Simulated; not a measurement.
# Hg2Bi4S7Se, a composed functional: a self-consistent calculation at fixed positions

Program: an electronic-structure code (development build), plane waves with its own PAW datasets. The cell is a crystal's, with a point defect. It was generated, and needn't be a real material.

## Input

Lengths are in Å, energies in eV and positions fractional. Keys for the starting density, mixing and convergence are left out.

```yaml
crystal:
  lattice:
    - [0.050072, 4.057911, 0.025421]
    - [6.998883, -1.941576, -0.014198]
    - [-0.42738, 1.946146, -12.551049]
  atoms:
    - { symbol: Hg, position: [0.978716, 0.027525, 0.998935] }
    - { symbol: Hg, position: [0.979715, 0.518695, 0.497254] }
    - { symbol: Bi, position: [0.270602, 0.061624, 0.621918] }
    - { symbol: Bi, position: [0.807767, 0.943093, 0.364766] }
    - { symbol: Bi, position: [0.384439, 0.57464, 0.863113] }
    - { symbol: Bi, position: [0.609865, 0.455989, 0.123069] }
    - { symbol: S, position: [0.666604, 0.327386, 0.958526] }
    - { symbol: S, position: [0.335894, 0.707647, 0.073587] }
    - { symbol: Se, position: [0.034025, 0.829562, 0.817873] }
    - { symbol: S, position: [0.975467, 0.15203, 0.154996] }
    - { symbol: S, position: [0.599432, 0.865086, 0.578767] }
    - { symbol: S, position: [0.429924, 0.163627, 0.441104] }
    - { symbol: S, position: [0.822, 0.319579, 0.649702] }
    - { symbol: S, position: [0.106499, 0.638428, 0.336001] }
kpoints:
  mp_grid: { grid: [5, 3, 2], shift: [0.5, 0.0, 0.5] }
magnetization:
  spin_polarized: false
scf:
  occupations: { method: gaussian, width: 0.1586 }
  lower_state_search: "off"
hamiltonian:
  pseudopotentials: { kind: paw }
  xc: { exchange: slater, correlation: none }
basis:
  ecutwfc: 420
```

## Result

- Free energy: -85129.0103 eV per cell, -6080.6436 eV per atom (its zero depends on the PAW datasets)
- Energy extrapolated to zero smearing: -85129.0103 eV per cell
- Valence electrons: 158
- k-points at the start of the run: 15
- Spin: not polarised

Electrons near each atom are the smooth valence density's integral over a sphere (radii in Å: Hg 1.40, Bi 1.40, S 1.32, Se 1.40). The spheres may overlap, only waves up to 11 Å⁻¹ are summed, and the values aren't ionic charges.

| Atom | Electrons |
|---|---|
| Hg 1 | 18.77 |
| Hg 2 | 18.69 |
| Bi 3 | 13.15 |
| Bi 4 | 12.67 |
| Bi 5 | 12.65 |
| Bi 6 | 12.92 |
| S 7 | 5.45 |
| S 8 | 5.19 |
| Se 9 | 14.97 |
| S 10 | 5.46 |
| S 11 | 5.53 |
| S 12 | 5.37 |
| S 13 | 5.27 |
| S 14 | 5.32 |

Long-wave Fourier components of the smooth valence density, as its integral over the cell times exp(-iG·r), in electrons:

| h k l | d, Å | Re | Im |
|---|---|---|---|
| 0 0 1 | 12.563 | 3.41 | 8.54 |
| 0 1 0 | 7.018 | 6.74 | 8.78 |
| 0 0 2 | 6.282 | 31.1 | 4.10 |
| 0 1 -1 | 6.222 | 9.74 | -4.19 |
| 0 1 1 | 6.036 | -6.25 | 6.23 |
| 0 1 -2 | 4.765 | 22.3 | -12.3 |
| 0 1 2 | 4.600 | -26.4 | -9.39 |
| 0 0 3 | 4.188 | -7.31 | -4.77 |
| 1 0 0 | 3.889 | 26.9 | 2.59 |
| 1 0 1 | 3.863 | 12.7 | 2.86 |
| 1 -1 0 | 3.828 | 10.6 | -10.0 |
| 1 -1 1 | 3.826 | 42.4 | 5.52 |
| 0 1 -3 | 3.654 | 36.8 | -16.6 |
| 1 0 -1 | 3.583 | -20.9 | -3.82 |

This state isn't known to be the ground state.
